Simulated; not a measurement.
# Te2Pt4S4, BLYP: a self-consistent calculation at fixed positions

Program: an electronic-structure code (development build), plane waves with its own PAW datasets. The cell is a known structure type with other elements put in, at an estimated volume. It was generated, and needn't be a real material.

## Input

Lengths are in Å, energies in eV and positions fractional. Keys for the starting density, mixing and convergence are left out.

```yaml
crystal:
  lattice:
    - [0.0, 6.951966, 0.0]
    - [6.951966, 0.0, 0.0]
    - [3.475983, 3.475983, -5.131874]
  atoms:
    - { symbol: Te, position: [0.021, 0.021, 0.958] }
    - { symbol: Te, position: [0.771, 0.271, 0.458] }
    - { symbol: Pt, position: [0.61, 0.41, 0.18] }
    - { symbol: Pt, position: [0.16, 0.46, 0.68] }
    - { symbol: Pt, position: [0.21, 0.41, 0.18] }
    - { symbol: Pt, position: [0.16, 0.86, 0.68] }
    - { symbol: S, position: [0.95, 0.67, 0.66] }
    - { symbol: S, position: [0.42, 0.64, 0.16] }
    - { symbol: S, position: [0.39, 0.67, 0.66] }
    - { symbol: S, position: [0.42, 0.2, 0.16] }
kpoints:
  mp_grid: { grid: [3, 3, 4], shift: [0.0, 0.0, 0.0] }
magnetization:
  spin_polarized: false
scf:
  occupations: { method: fermi_dirac }
  lower_state_search: "off"
hamiltonian:
  pseudopotentials: { kind: paw }
  xc: blyp
basis:
  ecutwfc: 420
```

## Result

- Free energy: -67811.3873 eV per cell, -6781.1387 eV per atom (its zero depends on the PAW datasets)
- Energy extrapolated to zero smearing: -67811.2470 eV per cell
- Valence electrons: 128
- k-points at the start of the run: 14
- Spin: not polarised

Electrons near each atom are the smooth valence density's integral over a sphere (radii in Å: Te 1.40, Pt 1.40, S 1.32). The spheres may overlap, only waves up to 11 Å⁻¹ are summed, and the values aren't ionic charges.

| Atom | Electrons |
|---|---|
| Te 1 | 14.19 |
| Te 2 | 14.19 |
| Pt 3 | 17.56 |
| Pt 4 | 17.56 |
| Pt 5 | 17.56 |
| Pt 6 | 17.56 |
| S 7 | 5.99 |
| S 8 | 5.99 |
| S 9 | 5.99 |
| S 10 | 5.99 |

Long-wave Fourier components of the smooth valence density, as its integral over the cell times exp(-iG·r), in electrons:

| h k l | d, Å | Re | Im |
|---|---|---|---|
| 0 1 0 | 5.756 | -25.7 | -16.2 |
| 0 1 1 | 5.756 | -25.7 | 16.2 |
| 1 0 0 | 5.756 | 16.2 | -25.7 |
| 1 0 1 | 5.756 | 16.2 | 25.7 |
| 1 1 0 | 3.550 | 28.3 | 10.4 |
| 1 1 2 | 3.550 | 28.3 | -10.4 |
| 1 -1 1 | 3.550 | 28.3 | -10.4 |
| 1 -1 -1 | 3.550 | 28.3 | 10.4 |
| 0 2 1 | 3.476 | 26.2 | 0.00 |
| 2 0 1 | 3.476 | 26.2 | 0.00 |
| 0 1 2 | 3.070 | 27.3 | 17.2 |
| 0 1 -1 | 3.070 | 27.3 | -17.2 |
| 1 0 2 | 3.070 | -17.2 | 27.3 |
| 1 0 -1 | 3.070 | -17.2 | -27.3 |

This state isn't known to be the ground state.
